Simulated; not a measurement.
# Mo4Se8Ga, PBE: a self-consistent calculation at fixed positions

Program: an electronic-structure code (development build), plane waves with its own PAW datasets. The cell is a known structure type with other elements put in, then strained and with its atoms displaced. It was generated, and needn't be a real material.

## Input

Lengths are in Å, energies in eV and positions fractional. Keys for the starting density, mixing and convergence are left out.

```yaml
crystal:
  lattice:
    - [-0.061724, 5.470159, 5.005968]
    - [4.966099, -0.016389, 4.960633]
    - [4.788696, 5.24742, 0.161015]
  atoms:
    - { symbol: Mo, position: [0.594891, 0.612698, 0.600745] }
    - { symbol: Mo, position: [0.170128, 0.582651, 0.648216] }
    - { symbol: Mo, position: [0.571008, 0.610857, 0.193195] }
    - { symbol: Mo, position: [0.592785, 0.185237, 0.620645] }
    - { symbol: Se, position: [0.90206, 0.937505, 0.819204] }
    - { symbol: Se, position: [0.401966, 0.837173, 0.902459] }
    - { symbol: Se, position: [0.875976, 0.899402, 0.410336] }
    - { symbol: Se, position: [0.869727, 0.352632, 0.885562] }
    - { symbol: Se, position: [0.356075, 0.346482, 0.347136] }
    - { symbol: Se, position: [0.880049, 0.370963, 0.410431] }
    - { symbol: Se, position: [0.375882, 0.341613, 0.914333] }
    - { symbol: Se, position: [0.417344, 0.920996, 0.326906] }
    - { symbol: Ga, position: [0.038461, 0.030149, 0.961452] }
kpoints:
  mp_grid: { grid: [3, 3, 3], shift: [0.0, 0.0, 0.0] }
magnetization:
  spin_polarized: false
scf:
  occupations: { method: fermi_dirac }
  lower_state_search: "off"
hamiltonian:
  pseudopotentials: { kind: paw }
  xc: pbe
basis:
  ecutwfc: 420
```

## Result

- Free energy: -67360.0512 eV per cell, -5181.5424 eV per atom (its zero depends on the PAW datasets)
- Energy extrapolated to zero smearing: -67359.9587 eV per cell
- Valence electrons: 197
- k-points at the start of the run: 14
- Spin: not polarised

Electrons near each atom are the smooth valence density's integral over a sphere (radii in Å: Mo 1.40, Se 1.40, Ga 1.40). The spheres may overlap, only waves up to 11 Å⁻¹ are summed, and the values aren't ionic charges.

| Atom | Electrons |
|---|---|
| Mo 1 | 12.92 |
| Mo 2 | 12.49 |
| Mo 3 | 12.76 |
| Mo 4 | 12.96 |
| Se 5 | 15.21 |
| Se 6 | 15.32 |
| Se 7 | 15.13 |
| Se 8 | 15.52 |
| Se 9 | 15.08 |
| Se 10 | 15.42 |
| Se 11 | 15.46 |
| Se 12 | 15.23 |
| Ga 13 | 13.03 |

Long-wave Fourier components of the smooth valence density, as the integral over the cell of the density times exp(-iG·r), in electrons:

| h k l | d, Å | Re | Im |
|---|---|---|---|
| 1 0 0 | 5.938 | -14.4 | 6.95 |
| 0 1 0 | 5.884 | -1.87 | -4.52 |
| 1 1 1 | 5.860 | -4.73 | -3.97 |
| 0 0 1 | 5.614 | -7.93 | 14.2 |
| 1 0 1 | 5.359 | 2.16 | 1.08 |
| 0 1 1 | 4.903 | 15.7 | -0.54 |
| 1 1 0 | 4.899 | 18.4 | -4.15 |
| 1 -1 0 | 3.706 | 12.9 | 10.4 |
| 2 1 1 | 3.692 | 12.3 | -7.16 |
| 0 1 -1 | 3.544 | 8.96 | -4.34 |
| 1 1 2 | 3.535 | 14.9 | -10.4 |
| 1 2 1 | 3.510 | 15.6 | -3.80 |
| 1 0 -1 | 3.423 | 8.37 | -26.8 |
| 2 0 1 | 3.251 | 21.2 | 10.6 |

This state isn't known to be the ground state.
